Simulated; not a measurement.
# YV2O8K3, a composed functional: a self-consistent calculation at fixed positions

Program: an electronic-structure code (development build), plane waves with its own PAW datasets. The cell matches entry 4331323 of the Crystallography Open Database, at 1.015 times its volume per atom.

## Input

Lengths are in Å, energies in eV and positions fractional. Keys for the starting density, mixing and convergence are left out.

```yaml
crystal:
  lattice:
    - [5.91791494, 0.0, 0.0]
    - [-2.95895747, 5.12506769, 0.0]
    - [0.0, 0.0, 7.66709098]
  atoms:
    - { symbol: "Y", position: [0.0, 0.0, 0.5] }
    - { symbol: V, position: [0.6667, 0.3333, 0.7485] }
    - { symbol: V, position: [0.3333, 0.6667, 0.2515] }
    - { symbol: O, position: [0.6667, 0.3333, 0.9587] }
    - { symbol: O, position: [0.3333, 0.6667, 0.0413] }
    - { symbol: O, position: [0.3504, 0.1752, 0.6735] }
    - { symbol: O, position: [0.8248, 0.1752, 0.6735] }
    - { symbol: O, position: [0.8248, 0.6496, 0.6735] }
    - { symbol: O, position: [0.1752, 0.3504, 0.3265] }
    - { symbol: O, position: [0.1752, 0.8248, 0.3265] }
    - { symbol: O, position: [0.6496, 0.8248, 0.3265] }
    - { symbol: K, position: [0.6667, 0.3333, 0.2931] }
    - { symbol: K, position: [0.3333, 0.6667, 0.7069] }
    - { symbol: K, position: [0.0, 0.0, 0.0] }
kpoints:
  mp_grid: { grid: [4, 4, 3], shift: [0.0, 0.0, 0.5] }
magnetization:
  spin_polarized: false
scf:
  occupations: { method: fermi_dirac }
  lower_state_search: "off"
hamiltonian:
  pseudopotentials: { kind: paw }
  xc:
    exchange: { pbe: { weight: 1.0, kappa: 1.011, mu: 0.1676 } }
    correlation: lda
basis:
  ecutwfc: 420
```

## Result

- Free energy: -18933.9643 eV per cell, -1352.4260 eV per atom (its zero depends on the PAW datasets)
- Energy extrapolated to zero smearing: -18933.9643 eV per cell
- Valence electrons: 112
- k-points at the start of the run: 17
- Spin: not polarised

Electrons near each atom are the smooth valence density's integral over a sphere (radii in Å: Y 1.40, V 1.40, O 0.95, K 1.40). The spheres may overlap, only waves up to 11 Å⁻¹ are summed, and the values aren't ionic charges.

| Atom | Electrons |
|---|---|
| Y 1 | 9.06 |
| V 2 | 15.17 |
| V 3 | 15.17 |
| O 4 | 5.77 |
| O 5 | 5.77 |
| O 6 | 5.77 |
| O 7 | 5.77 |
| O 8 | 5.77 |
| O 9 | 5.77 |
| O 10 | 5.77 |
| O 11 | 5.77 |
| K 12 | 7.86 |
| K 13 | 7.86 |
| K 14 | 7.80 |

Long-wave Fourier components of the smooth valence density, as its integral over the cell times exp(-iG·r), in electrons:

| h k l | d, Å | Re | Im |
|---|---|---|---|
| 0 0 1 | 7.667 | -10.9 | 0.00 |
| 0 1 0 | 5.125 | -4.70 | 0.00 |
| 1 0 0 | 5.125 | -4.70 | 0.00 |
| 1 -1 0 | 5.125 | -4.72 | 0.00 |
| 0 1 1 | 4.261 | 12.4 | 0.00 |
| 0 1 -1 | 4.261 | -23.7 | 0.00 |
| 1 0 1 | 4.261 | -23.7 | 0.00 |
| 1 0 -1 | 4.261 | 12.4 | 0.00 |
| 1 -1 1 | 4.261 | 12.4 | 0.00 |
| 1 -1 -1 | 4.261 | -23.7 | 0.00 |
| 0 0 2 | 3.833 | -25.4 | 0.00 |
| 0 1 2 | 3.070 | 18.5 | 0.00 |
| 0 1 -2 | 3.070 | 16.7 | 0.00 |
| 1 0 2 | 3.070 | 16.7 | 0.00 |

This state isn't known to be the ground state.
